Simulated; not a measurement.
# Ag2Te4Ga2, PBE: a self-consistent calculation at fixed positions

Program: an electronic-structure code (development build), plane waves with its own PAW datasets. The cell is strained, with displaced atoms. It was generated, and needn't be a real material.

## Input

Lengths are in Å, energies in eV and positions fractional. Keys for the starting density, mixing and convergence are left out.

```yaml
crystal:
  lattice:
    - [-0.003224, 6.34546, 0.001641]
    - [6.344988, -0.003224, 0.00128]
    - [3.169667, 3.16956, -6.029849]
  atoms:
    - { symbol: Ag, position: [0.00284, 0.014244, 0.999494] }
    - { symbol: Ag, position: [0.783363, 0.262278, 0.511152] }
    - { symbol: Te, position: [0.387009, 0.400035, 0.756153] }
    - { symbol: Te, position: [0.611199, 0.155703, 0.250622] }
    - { symbol: Te, position: [0.849932, 0.871337, 0.739539] }
    - { symbol: Te, position: [0.152327, 0.609208, 0.266098] }
    - { symbol: Ga, position: [0.533689, 0.487495, 0.996329] }
    - { symbol: Ga, position: [0.25291, 0.770919, 0.481755] }
kpoints:
  mp_grid: { grid: [3, 3, 3], shift: [0.5, 0.5, 0.0] }
magnetization:
  spin_polarized: false
scf:
  occupations: { method: fermi_dirac }
  lower_state_search: "off"
hamiltonian:
  pseudopotentials: { kind: paw }
  xc: pbe
basis:
  ecutwfc: 420
```

## Result

- Free energy: -50668.3424 eV per cell, -6333.5428 eV per atom (its zero depends on the PAW datasets)
- Energy extrapolated to zero smearing: -50668.3413 eV per cell
- Valence electrons: 128
- k-points at the start of the run: 14
- Spin: not polarised

Electrons near each atom are the smooth valence density's integral over a sphere (radii in Å: Ag 1.40, Te 1.40, Ga 1.40). The spheres may overlap, only waves up to 11 Å⁻¹ are summed, and the values aren't ionic charges.

| Atom | Electrons |
|---|---|
| Ag 1 | 17.99 |
| Ag 2 | 18.21 |
| Te 3 | 14.16 |
| Te 4 | 14.22 |
| Te 5 | 14.23 |
| Te 6 | 14.22 |
| Ga 7 | 12.21 |
| Ga 8 | 11.94 |

Long-wave Fourier components of the smooth valence density, as the integral over the cell of the density times exp(-iG·r), in electrons:

| h k l | d, Å | Re | Im |
|---|---|---|---|
| 0 0 1 | 6.031 | -1.66 | 0.24 |
| 1 0 0 | 5.617 | 4.01 | 6.80 |
| 0 1 0 | 5.616 | 1.01 | -8.56 |
| 1 0 1 | 5.615 | -6.20 | -2.54 |
| 0 1 1 | 5.615 | 3.12 | 2.02 |
| 1 -1 0 | 4.489 | 0.56 | 1.45 |
| 1 1 1 | 4.484 | 1.46 | -0.15 |
| 1 -1 -1 | 3.601 | 50.7 | -45.5 |
| 1 -1 1 | 3.601 | 45.5 | 39.7 |
| 1 1 0 | 3.600 | 49.7 | 34.4 |
| 1 1 2 | 3.598 | 42.4 | -49.1 |
| 1 0 -1 | 3.397 | 5.85 | -2.35 |
| 0 1 -1 | 3.397 | 5.34 | 0.30 |
| 0 1 2 | 3.396 | 3.78 | -8.58 |

This state isn't known to be the ground state.
